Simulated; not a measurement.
# Mn4Sr4Sn4S, r2SCAN: a self-consistent calculation at fixed positions

Program: an electronic-structure code (development build), plane waves with its own PAW datasets. The cell is a crystal's, with a point defect. It was generated, and needn't be a real material.

## Input

Lengths are in Å, energies in eV and positions fractional. Keys for the starting density, mixing and convergence are left out.

```yaml
crystal:
  lattice:
    - [9.769846, 0.113735, 0.001668]
    - [0.056867, 4.756111, 0.045959]
    - [0.001388, 0.0765, 8.091952]
  atoms:
    - { symbol: Mn, position: [0.379773, 0.246495, 0.479046] }
    - { symbol: Mn, position: [0.847434, 0.220262, 0.500945] }
    - { symbol: Mn, position: [0.130068, 0.771346, 0.497233] }
    - { symbol: Mn, position: [0.630001, 0.772003, 0.472749] }
    - { symbol: Sr, position: [0.122735, 0.257248, 0.183549] }
    - { symbol: Sr, position: [0.609735, 0.253661, 0.171952] }
    - { symbol: Sr, position: [0.374121, 0.778695, 0.839892] }
    - { symbol: Sr, position: [0.878305, 0.724844, 0.836204] }
    - { symbol: Sn, position: [0.133536, 0.229292, 0.717939] }
    - { symbol: Sn, position: [0.616842, 0.252015, 0.719816] }
    - { symbol: Sn, position: [0.381815, 0.76812, 0.294345] }
    - { symbol: Sn, position: [0.868985, 0.778026, 0.294066] }
    - { symbol: S, position: [0.058576, 0.748692, 0.098322] }
kpoints:
  mp_grid: { grid: [2, 4, 3], shift: [0.0, 0.5, 0.0] }
magnetization:
  spin_polarized: false
scf:
  occupations: { method: fermi_dirac }
  lower_state_search: "off"
hamiltonian:
  pseudopotentials: { kind: paw }
  xc: r2scan
basis:
  ecutwfc: 500
```

## Result

- Free energy: -54890.5105 eV per cell, -4222.3470 eV per atom (its zero depends on the PAW datasets)
- Energy extrapolated to zero smearing: -54890.0863 eV per cell
- Valence electrons: 162
- k-points at the start of the run: 12
- Spin: not polarised

Electrons near each atom are the smooth valence density's integral over a sphere (radii in Å: Mn 1.40, Sr 1.40, Sn 1.40, S 1.32). The spheres may overlap, only waves up to 11 Å⁻¹ are summed, and the values aren't ionic charges.

| Atom | Electrons |
|---|---|
| Mn 1 | 14.00 |
| Mn 2 | 13.99 |
| Mn 3 | 13.95 |
| Mn 4 | 14.01 |
| Sr 5 | 8.20 |
| Sr 6 | 8.00 |
| Sr 7 | 7.97 |
| Sr 8 | 8.00 |
| Sn 9 | 12.20 |
| Sn 10 | 12.21 |
| Sn 11 | 12.30 |
| Sn 12 | 12.33 |
| S 13 | 5.59 |

Long-wave Fourier components of the smooth valence density, as its integral over the cell times exp(-iG·r), in electrons:

| h k l | d, Å | Re | Im |
|---|---|---|---|
| 1 0 0 | 9.768 | 0.94 | -1.10 |
| 0 0 1 | 8.091 | -47.5 | -7.89 |
| 1 0 1 | 6.231 | 5.54 | -2.99 |
| 1 0 -1 | 6.231 | 5.33 | -3.51 |
| 2 0 0 | 4.884 | -0.05 | -3.81 |
| 0 1 0 | 4.755 | 10.3 | 3.91 |
| 1 1 0 | 4.315 | 2.22 | 6.26 |
| 1 -1 0 | 4.236 | -0.64 | -6.61 |
| 2 0 1 | 4.181 | 24.0 | -5.15 |
| 2 0 -1 | 4.181 | -7.54 | 0.65 |
| 0 1 1 | 4.134 | 13.9 | 1.27 |
| 0 1 -1 | 4.065 | -27.7 | 4.24 |
| 0 0 2 | 4.045 | -0.96 | 8.04 |
| 1 1 1 | 3.835 | 1.24 | 0.88 |

This state isn't known to be the ground state.
